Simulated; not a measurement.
# SiFGeCa, a composed functional: a self-consistent calculation at fixed positions

Program: an electronic-structure code (development build), plane waves with its own PAW datasets. The cell is a known structure type with other elements put in, at an estimated volume. It was generated, and needn't be a real material.

## Input

Lengths are in Å, energies in eV and positions fractional. Keys for the starting density, mixing and convergence are left out.

```yaml
crystal:
  lattice:
    - [2.106057, 3.647793, 0.0]
    - [-2.106057, 3.647793, 0.0]
    - [0.0, 0.0, 4.870279]
  atoms:
    - { symbol: Si, position: [0.6667, 0.6666, 0.5652] }
    - { symbol: F, position: [0.6667, 0.6666, 0.9293] }
    - { symbol: Ge, position: [0.3333, 0.3334, 0.4243] }
    - { symbol: Ca, position: [0.0, 0.0, 0.0] }
kpoints:
  mp_grid: { grid: [5, 5, 4], shift: [0.0, 0.0, 0.0] }
magnetization:
  spin_polarized: false
scf:
  occupations: { method: cold, width: 0.0139 }
  lower_state_search: "off"
hamiltonian:
  pseudopotentials: { kind: paw }
  xc: { exchange: { rpbe: 0.14, pbe: 0.86 }, correlation: lda }
basis:
  ecutwfc: 420
```

## Result

- Free energy: -7640.2701 eV per cell, -1910.0675 eV per atom (its zero depends on the PAW datasets)
- Energy extrapolated to zero smearing: -7640.2701 eV per cell
- Valence electrons: 35
- k-points at the start of the run: 33
- Spin: not polarised

Electrons near each atom are the smooth valence density's integral over a sphere (radii in Å: Si 1.40, F 0.96, Ge 1.40, Ca 1.40). The spheres may overlap, only waves up to 11 Å⁻¹ are summed, and the values aren't ionic charges.

| Atom | Electrons |
|---|---|
| Si 1 | 3.83 |
| F 2 | 6.79 |
| Ge 3 | 13.08 |
| Ca 4 | 8.43 |

Long-wave Fourier components of the smooth valence density, as its integral over the cell times exp(-iG·r), in electrons:

| h k l | d, Å | Re | Im |
|---|---|---|---|
| 0 0 1 | 4.870 | 0.26 | -1.86 |
| 0 1 0 | 3.648 | -2.69 | -2.86 |
| 1 0 0 | 3.648 | -2.68 | -2.86 |
| 1 1 0 | 3.648 | -2.68 | 2.86 |
| 0 1 1 | 2.920 | 1.67 | 11.6 |
| 0 1 -1 | 2.920 | 13.8 | 9.85 |
| 1 0 1 | 2.920 | 1.66 | 11.6 |
| 1 0 -1 | 2.920 | 13.8 | 9.85 |
| 1 1 1 | 2.920 | 13.8 | -9.85 |
| 1 1 -1 | 2.920 | 1.66 | -11.6 |
| 0 0 2 | 2.435 | 13.1 | 10.2 |
| 1 -1 0 | 2.106 | 15.8 | 0.00 |
| 1 2 0 | 2.106 | 15.8 | 0.00 |
| 2 1 0 | 2.106 | 15.8 | 0.00 |

This state isn't known to be the ground state.
